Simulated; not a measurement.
# Pb2Ti2O6, r2SCAN: a self-consistent calculation at fixed positions

Program: an electronic-structure code (development build), plane waves with its own PAW datasets. The cell matches entry 9011190 of the Crystallography Open Database, at 1.040 times its volume per atom.

## Input

Lengths are in Å, energies in eV and positions fractional. Keys for the starting density, mixing and convergence are left out.

```yaml
crystal:
  lattice:
    - [3.94567921, 3.94567921, 0.0]
    - [3.94567921, -3.94567921, 0.0]
    - [0.0, 0.0, 4.22527035]
  atoms:
    - { symbol: Pb, position: [0.0, 0.0, 0.0] }
    - { symbol: Pb, position: [0.5, 0.5, 0.0] }
    - { symbol: Ti, position: [0.0, 0.5, 0.54] }
    - { symbol: Ti, position: [0.5, 0.0, 0.54] }
    - { symbol: O, position: [0.0, 0.5, 0.118] }
    - { symbol: O, position: [0.5, 0.0, 0.118] }
    - { symbol: O, position: [0.25, 0.25, 0.621] }
    - { symbol: O, position: [0.75, 0.75, 0.621] }
    - { symbol: O, position: [0.25, 0.75, 0.621] }
    - { symbol: O, position: [0.75, 0.25, 0.621] }
kpoints:
  mp_grid: { grid: [3, 3, 4], shift: [0.0, 0.0, 0.0] }
magnetization:
  spin_polarized: true
scf:
  occupations: { method: fermi_dirac }
hamiltonian:
  pseudopotentials: { kind: paw }
  xc: r2scan
basis:
  ecutwfc: 500
```

## Result

- Free energy: -32271.7077 eV per cell, -3227.1708 eV per atom (its zero depends on the PAW datasets)
- Energy extrapolated to zero smearing: -32271.7077 eV per cell
- Valence electrons: 88
- k-points at the start of the run: 9
- Spin: collinear, with every site's spin moment under 0.01 μB

Electrons near each atom are the smooth valence density's integral over a sphere (radii in Å: Pb 1.40, Ti 1.40, O 0.95). The spheres may overlap, only waves up to 11 Å⁻¹ are summed, and the values aren't ionic charges.

| Atom | Electrons |
|---|---|
| Pb 1 | 11.79 |
| Pb 2 | 11.79 |
| Ti 3 | 11.80 |
| Ti 4 | 11.80 |
| O 5 | 5.71 |
| O 6 | 5.71 |
| O 7 | 5.72 |
| O 8 | 5.72 |
| O 9 | 5.72 |
| O 10 | 5.72 |

Long-wave Fourier components of the smooth valence density, as its integral over the cell times exp(-iG·r), in electrons:

| h k l | d, Å | Re | Im |
|---|---|---|---|
| 0 0 1 | 4.225 | -5.15 | 11.7 |
| 1 1 0 | 3.946 | -8.64 | 0.00 |
| 1 -1 0 | 3.946 | -8.64 | 0.00 |
| 1 1 1 | 2.884 | 21.2 | 2.49 |
| 1 1 -1 | 2.884 | 21.2 | -2.49 |
| 1 -1 1 | 2.884 | 21.2 | 2.49 |
| 1 -1 -1 | 2.884 | 21.2 | -2.49 |
| 0 2 0 | 2.790 | 18.6 | 0.00 |
| 2 0 0 | 2.790 | 18.6 | 0.00 |
| 0 2 1 | 2.328 | 16.0 | -12.4 |
| 0 2 -1 | 2.328 | 16.0 | 12.4 |
| 2 0 1 | 2.328 | 16.0 | -12.4 |
| 2 0 -1 | 2.328 | 16.0 | 12.4 |
| 0 0 2 | 2.113 | 19.5 | -24.6 |

This state isn't known to be the ground state.
